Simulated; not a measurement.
# PdTl2Cl6, r2SCAN: a self-consistent calculation at fixed positions

Program: an electronic-structure code (development build), plane waves with its own PAW datasets. The cell is a known structure type with other elements put in, then strained and with its atoms displaced. It was generated, and needn't be a real material.

## Input

Lengths are in Å, energies in eV and positions fractional. Keys for the starting density, mixing and convergence are left out.

```yaml
crystal:
  lattice:
    - [-0.018654, 4.867237, 4.877914]
    - [4.996266, -0.077471, 4.936731]
    - [4.848333, 4.778122, 0.070462]
  atoms:
    - { symbol: Pd, position: [0.022349, 0.962299, 0.009585] }
    - { symbol: Tl, position: [0.232267, 0.238507, 0.243482] }
    - { symbol: Tl, position: [0.739518, 0.715483, 0.76033] }
    - { symbol: Cl, position: [0.782802, 0.24771, 0.24236] }
    - { symbol: Cl, position: [0.232577, 0.778605, 0.234797] }
    - { symbol: Cl, position: [0.238451, 0.742641, 0.762696] }
    - { symbol: Cl, position: [0.766545, 0.209817, 0.791272] }
    - { symbol: Cl, position: [0.257217, 0.233798, 0.74175] }
    - { symbol: Cl, position: [0.76304, 0.76848, 0.212829] }
kpoints:
  mp_grid: { grid: [3, 3, 3], shift: [0.5, 0.0, 0.0] }
magnetization:
  spin_polarized: false
scf:
  occupations: { method: methfessel_paxton, width: 0.1781 }
  lower_state_search: "off"
hamiltonian:
  pseudopotentials: { kind: paw }
  xc: r2scan
total_charge: -2
basis:
  ecutwfc: 500
```

## Result

- Free energy: -36400.3385 eV per cell, -4044.4821 eV per atom (its zero depends on the PAW datasets)
- Energy extrapolated to zero smearing: -36400.3407 eV per cell
- Valence electrons: 88
- k-points at the start of the run: 14
- Spin: not polarised

Electrons near each atom are the smooth valence density's integral over a sphere (radii in Å: Pd 1.40, Tl 1.40, Cl 1.28). The spheres may overlap, only waves up to 11 Å⁻¹ are summed, and the values aren't ionic charges.

| Atom | Electrons |
|---|---|
| Pd 1 | 17.88 |
| Tl 2 | 11.16 |
| Tl 3 | 11.15 |
| Cl 4 | 6.28 |
| Cl 5 | 6.44 |
| Cl 6 | 6.36 |
| Cl 7 | 6.32 |
| Cl 8 | 6.28 |
| Cl 9 | 6.38 |

Long-wave Fourier components of the smooth valence density, as its integral over the cell times exp(-iG·r), in electrons:

| h k l | d, Å | Re | Im |
|---|---|---|---|
| 0 1 0 | 5.752 | 17.3 | 3.47 |
| 1 0 0 | 5.662 | 19.0 | -2.26 |
| 1 1 1 | 5.633 | 15.7 | 0.59 |
| 0 0 1 | 5.526 | 20.4 | -0.97 |
| 0 1 1 | 4.928 | 6.06 | 0.86 |
| 1 1 0 | 4.871 | 6.70 | -2.29 |
| 1 0 1 | 4.859 | 6.59 | -3.71 |
| 1 -1 0 | 3.521 | 19.8 | -5.04 |
| 1 2 1 | 3.511 | 18.7 | 8.74 |
| 2 1 1 | 3.445 | 19.2 | 2.69 |
| 0 1 -1 | 3.435 | 20.2 | 6.86 |
| 1 0 -1 | 3.419 | 20.1 | 3.36 |
| 1 1 2 | 3.403 | 19.7 | 6.22 |
| 0 2 1 | 3.014 | 14.3 | 5.10 |

This state isn't known to be the ground state.
